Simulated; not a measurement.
# Co8Pt16Cr8, revPBE: a self-consistent calculation at fixed positions

Program: an electronic-structure code (development build), plane waves with its own PAW datasets. The cell is disordered. It was generated, and needn't be a real material.

## Input

Lengths are in Å, energies in eV and positions fractional. Keys for the starting density, mixing and convergence are left out.

```yaml
crystal:
  lattice:
    - [8.083921, -1.583153, -1.297964]
    - [-1.049888, 7.173684, -0.408143]
    - [-0.124461, 0.487038, 8.66984]
  atoms:
    - { symbol: Co, position: [0.86168, 0.319571, 0.053035] }
    - { symbol: Co, position: [0.755524, 0.273135, 0.543719] }
    - { symbol: Co, position: [0.405265, 0.568718, 0.316513] }
    - { symbol: Co, position: [0.840005, 0.986268, 0.587967] }
    - { symbol: Co, position: [0.748768, 0.447173, 0.777932] }
    - { symbol: Co, position: [0.167673, 0.380822, 0.084552] }
    - { symbol: Co, position: [0.338542, 0.221997, 0.263529] }
    - { symbol: Co, position: [0.923808, 0.212407, 0.813436] }
    - { symbol: Pt, position: [0.739692, 0.777882, 0.830827] }
    - { symbol: Pt, position: [0.974261, 0.661304, 0.985671] }
    - { symbol: Pt, position: [0.382409, 0.787279, 0.81313] }
    - { symbol: Pt, position: [0.86777, 0.133235, 0.337031] }
    - { symbol: Pt, position: [0.42682, 0.839444, 0.101438] }
    - { symbol: Pt, position: [0.480471, 0.491547, 0.832981] }
    - { symbol: Pt, position: [0.73512, 0.666718, 0.441259] }
    - { symbol: Pt, position: [0.211883, 0.485077, 0.640881] }
    - { symbol: Pt, position: [0.571489, 0.215309, 0.125696] }
    - { symbol: Pt, position: [0.069643, 0.014428, 0.098438] }
    - { symbol: Pt, position: [0.13308, 0.044721, 0.447656] }
    - { symbol: Pt, position: [0.624712, 0.110852, 0.85643] }
    - { symbol: Pt, position: [0.039999, 0.935894, 0.81012] }
    - { symbol: Pt, position: [0.111577, 0.430749, 0.349331] }
    - { symbol: Pt, position: [0.886845, 0.58147, 0.244803] }
    - { symbol: Pt, position: [0.255374, 0.81228, 0.330182] }
    - { symbol: Cr, position: [0.585127, 0.57415, 0.12254] }
    - { symbol: Cr, position: [0.509231, 0.688984, 0.593138] }
    - { symbol: Cr, position: [0.329258, 0.138769, 0.797403] }
    - { symbol: Cr, position: [0.437514, 0.998906, 0.585568] }
    - { symbol: Cr, position: [0.745872, 0.943056, 0.082452] }
    - { symbol: Cr, position: [0.410648, 0.327656, 0.545074] }
    - { symbol: Cr, position: [0.582592, 0.918126, 0.377053] }
    - { symbol: Cr, position: [0.045098, 0.722836, 0.579899] }
kpoints:
  mp_grid: { grid: [3, 3, 2], shift: [0.5, 0.0, 0.5] }
magnetization:
  spin_polarized: false
scf:
  occupations: { method: methfessel_paxton, width: 0.2059 }
  lower_state_search: "off"
hamiltonian:
  pseudopotentials: { kind: paw }
  xc: revpbe
basis:
  ecutwfc: 420
```

## Result

- Free energy: -268592.3408 eV per cell, -8393.5107 eV per atom (its zero depends on the PAW datasets)
- Energy extrapolated to zero smearing: -268592.3368 eV per cell
- Valence electrons: 536
- k-points at the start of the run: 9
- Spin: not polarised

Electrons near each atom are the smooth valence density's integral over a sphere (radii in Å: Co 1.39, Pt 1.40, Cr 1.40). The spheres may overlap, only waves up to 11 Å⁻¹ are summed, and the values aren't ionic charges.

| Atom | Electrons |
|---|---|
| Co 1 | 17.03 |
| Co 2 | 16.41 |
| Co 3 | 17.12 |
| Co 4 | 16.99 |
| Co 5 | 16.82 |
| Co 6 | 16.48 |
| Co 7 | 16.76 |
| Co 8 | 16.63 |
| Pt 9 | 17.43 |
| Pt 10 | 17.22 |
| Pt 11 | 17.34 |
| Pt 12 | 17.29 |
| Pt 13 | 17.18 |
| Pt 14 | 17.42 |
| Pt 15 | 17.15 |
| Pt 16 | 17.21 |
| Pt 17 | 17.06 |
| Pt 18 | 17.09 |
| Pt 19 | 17.12 |
| Pt 20 | 17.34 |
| Pt 21 | 17.43 |
| Pt 22 | 17.33 |
| Pt 23 | 17.20 |
| Pt 24 | 17.16 |
| Cr 25 | 13.41 |
| Cr 26 | 13.89 |
| Cr 27 | 13.50 |
| Cr 28 | 13.65 |
| Cr 29 | 13.60 |
| Cr 30 | 13.54 |
| Cr 31 | 13.77 |
| Cr 32 | 13.23 |

Long-wave Fourier components of the smooth valence density, as its integral over the cell times exp(-iG·r), in electrons:

| h k l | d, Å | Re | Im |
|---|---|---|---|
| 0 0 1 | 8.527 | -3.11 | -3.52 |
| 1 0 0 | 7.761 | -7.35 | 19.1 |
| 0 1 0 | 6.870 | 8.88 | -0.29 |
| 1 0 -1 | 6.372 | 32.0 | 31.8 |
| 1 -1 0 | 6.245 | 4.75 | 24.4 |
| 0 1 -1 | 5.514 | 4.47 | -22.0 |
| 1 -1 -1 | 5.291 | -22.1 | -16.8 |
| 1 0 1 | 5.265 | -17.9 | 13.4 |
| 0 1 1 | 5.199 | -8.27 | 2.62 |
| 1 -1 1 | 4.819 | -1.03 | -6.49 |
| 1 1 0 | 4.474 | 15.1 | -10.8 |
| 0 0 2 | 4.264 | -16.7 | 6.42 |
| 1 1 -1 | 4.229 | 3.02 | -37.3 |
| 1 0 -2 | 4.077 | 24.1 | 19.4 |

This state isn't known to be the ground state.
